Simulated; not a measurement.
# Y2Ge2O8, r2SCAN with spin-orbit coupling: a self-consistent calculation at fixed positions

Program: an electronic-structure code (development build), plane waves with its own PAW datasets. The cell is a known structure type with other elements put in, then strained and with its atoms displaced. It was generated, and needn't be a real material.

## Input

Lengths are in Å, energies in eV and positions fractional. Keys for the starting density, mixing and convergence are left out.

```yaml
crystal:
  lattice:
    - [-3.386749, 3.498954, 3.081102]
    - [3.555785, -3.492812, 3.260132]
    - [3.36605, 3.472112, -3.074351]
  atoms:
    - { symbol: "Y", position: [0.004834, 0.002732, 0.002617] }
    - { symbol: "Y", position: [0.752924, 0.249992, 0.497826] }
    - { symbol: Ge, position: [0.501318, 0.499524, 0.996729] }
    - { symbol: Ge, position: [0.2517, 0.749189, 0.498147] }
    - { symbol: O, position: [0.473378, 0.296055, 0.179162] }
    - { symbol: O, position: [0.048003, 0.377603, 0.32141] }
    - { symbol: O, position: [0.119157, 0.301552, 0.819556] }
    - { symbol: O, position: [0.057526, 0.728779, 0.680509] }
    - { symbol: O, position: [0.279681, 0.954913, 0.327185] }
    - { symbol: O, position: [0.701783, 0.528184, 0.825053] }
    - { symbol: O, position: [0.62147, 0.941207, 0.677225] }
    - { symbol: O, position: [0.703505, 0.870973, 0.176419] }
kpoints:
  mp_grid: { grid: [4, 4, 4], shift: [0.0, 0.5, 0.5] }
magnetization:
  noncollinear: true
  spin_orbit: true
scf:
  occupations: { method: fermi_dirac }
hamiltonian:
  pseudopotentials: { kind: paw_fr }
  xc: r2scan
basis:
  ecutwfc: 500
```

## Result

- Free energy: -20865.2560 eV per cell, -1738.7713 eV per atom (its zero depends on the PAW datasets)
- Energy extrapolated to zero smearing: -20865.0850 eV per cell
- Valence electrons: 98
- k-points at the start of the run: 32
- Spin: spinor wavefunctions, with every site's spin moment under 0.01 μB

Electrons near each atom are the smooth valence density's integral over a sphere (radii in Å: Y 1.40, Ge 1.40, O 0.95). The spheres may overlap, only waves up to 11 Å⁻¹ are summed, and the values aren't ionic charges.

| Atom | Electrons |
|---|---|
| Y 1 | 9.15 |
| Y 2 | 9.15 |
| Ge 3 | 14.84 |
| Ge 4 | 15.04 |
| O 5 | 5.74 |
| O 6 | 5.75 |
| O 7 | 5.74 |
| O 8 | 5.79 |
| O 9 | 5.76 |
| O 10 | 5.81 |
| O 11 | 5.76 |
| O 12 | 5.74 |

Long-wave Fourier components of the smooth valence density, as its integral over the cell times exp(-iG·r), in electrons:

| h k l | d, Å | Re | Im |
|---|---|---|---|
| 1 -1 0 | 4.924 | -0.12 | 0.10 |
| 0 0 1 | 4.894 | -0.06 | -0.01 |
| 0 1 0 | 4.800 | -3.03 | 3.20 |
| 1 0 0 | 4.693 | -2.97 | -3.23 |
| 0 1 -1 | 4.683 | -2.49 | -2.52 |
| 1 0 -1 | 4.551 | -2.80 | 3.38 |
| 1 -1 1 | 3.486 | 40.0 | -0.38 |
| 1 -1 -1 | 3.457 | 40.6 | -0.65 |
| 1 1 -1 | 3.167 | -0.52 | -0.31 |
| 1 -2 0 | 2.841 | -11.7 | 11.8 |
| 0 1 1 | 2.832 | -12.9 | -12.6 |
| 1 -2 1 | 2.824 | -13.2 | -13.3 |
| 1 0 1 | 2.817 | -11.8 | 12.5 |
| 2 -1 0 | 2.775 | -12.7 | 13.3 |

A later search on this cell and these settings reached a lower state, so the state above isn't the ground state.
